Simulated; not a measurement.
# V2Cu2Li2O8, r2SCAN: a self-consistent calculation at fixed positions

Program: an electronic-structure code (development build), plane waves with its own PAW datasets. The cell is a slab in vacuum. It was generated, and needn't be a real material.

## Input

Lengths are in Å, energies in eV and positions fractional. Keys for the starting density, mixing and convergence are left out.

```yaml
crystal:
  lattice:
    - [6.035794, 0.0, 0.0]
    - [2.71034, -5.002585, 0.0]
    - [0.0, 0.0, 21.22462173]
  atoms:
    - { symbol: V, position: [0.832329, 0.361164, 0.40047828] }
    - { symbol: V, position: [0.836807, 0.396582, 0.56626631] }
    - { symbol: Cu, position: [0.826889, 0.869603, 0.47308009] }
    - { symbol: Cu, position: [0.143965, 0.741014, 0.59952172] }
    - { symbol: Li, position: [0.353978, 0.881375, 0.4773018] }
    - { symbol: Li, position: [0.330015, 0.357202, 0.47376894] }
    - { symbol: O, position: [0.467754, 0.086997, 0.54517863] }
    - { symbol: O, position: [0.146724, 0.212691, 0.42880808] }
    - { symbol: O, position: [0.213148, 0.659032, 0.41867011] }
    - { symbol: O, position: [0.527914, 0.532853, 0.54323413] }
    - { symbol: O, position: [0.005924, 0.014888, 0.53788718] }
    - { symbol: O, position: [0.926592, 0.608079, 0.52909765] }
    - { symbol: O, position: [0.678767, 0.198107, 0.43004617] }
    - { symbol: O, position: [0.689141, 0.691141, 0.42090302] }
kpoints:
  mp_grid: { grid: [4, 4, 1], shift: [0.5, 0.0, 0.0] }
magnetization:
  spin_polarized: false
scf:
  occupations: { method: fermi_dirac }
  lower_state_search: "off"
hamiltonian:
  pseudopotentials: { kind: paw }
  xc: r2scan
efield:
  axis: 3
  dipole_correction: true
basis:
  ecutwfc: 500
```

## Result

- Free energy: -24047.6389 eV per cell, -1717.6885 eV per atom (its zero depends on the PAW datasets)
- Energy extrapolated to zero smearing: -24047.4410 eV per cell
- Valence electrons: 118
- k-points at the start of the run: 8
- Spin: not polarised

Electrons near each atom are the smooth valence density's integral over a sphere (radii in Å: V 1.40, Cu 1.40, Li 1.40, O 0.95). The spheres may overlap, only waves up to 11 Å⁻¹ are summed, and the values aren't ionic charges.

| Atom | Electrons |
|---|---|
| V 1 | 13.67 |
| V 2 | 13.17 |
| Cu 3 | 19.24 |
| Cu 4 | 18.25 |
| Li 5 | 3.12 |
| Li 6 | 3.59 |
| O 7 | 5.36 |
| O 8 | 5.61 |
| O 9 | 5.38 |
| O 10 | 5.61 |
| O 11 | 5.61 |
| O 12 | 5.75 |
| O 13 | 5.72 |
| O 14 | 5.71 |

Long-wave Fourier components of the smooth valence density, as its integral over the cell times exp(-iG·r), in electrons:

| h k l | d, Å | Re | Im |
|---|---|---|---|
| 0 0 1 | 21.225 | -106 | -0.51 |
| 0 0 2 | 10.612 | 75.6 | 1.03 |
| 0 0 3 | 7.075 | -35.8 | -1.46 |
| 1 0 0 | 5.307 | 26.3 | 18.2 |
| 0 0 4 | 5.306 | -0.93 | 1.64 |
| 1 0 1 | 5.149 | -11.9 | -14.5 |
| 1 0 -1 | 5.149 | -33.7 | -21.5 |
| 1 1 0 | 5.027 | 11.3 | 6.97 |
| 0 1 0 | 5.003 | -5.39 | 15.1 |
| 1 1 1 | 4.891 | -13.5 | -0.42 |
| 1 1 -1 | 4.891 | -2.87 | -14.1 |
| 0 1 1 | 4.869 | -6.44 | -13.9 |
| 0 1 -1 | 4.869 | 12.8 | -13.2 |
| 1 0 2 | 4.747 | -3.55 | 11.8 |

This state isn't known to be the ground state.
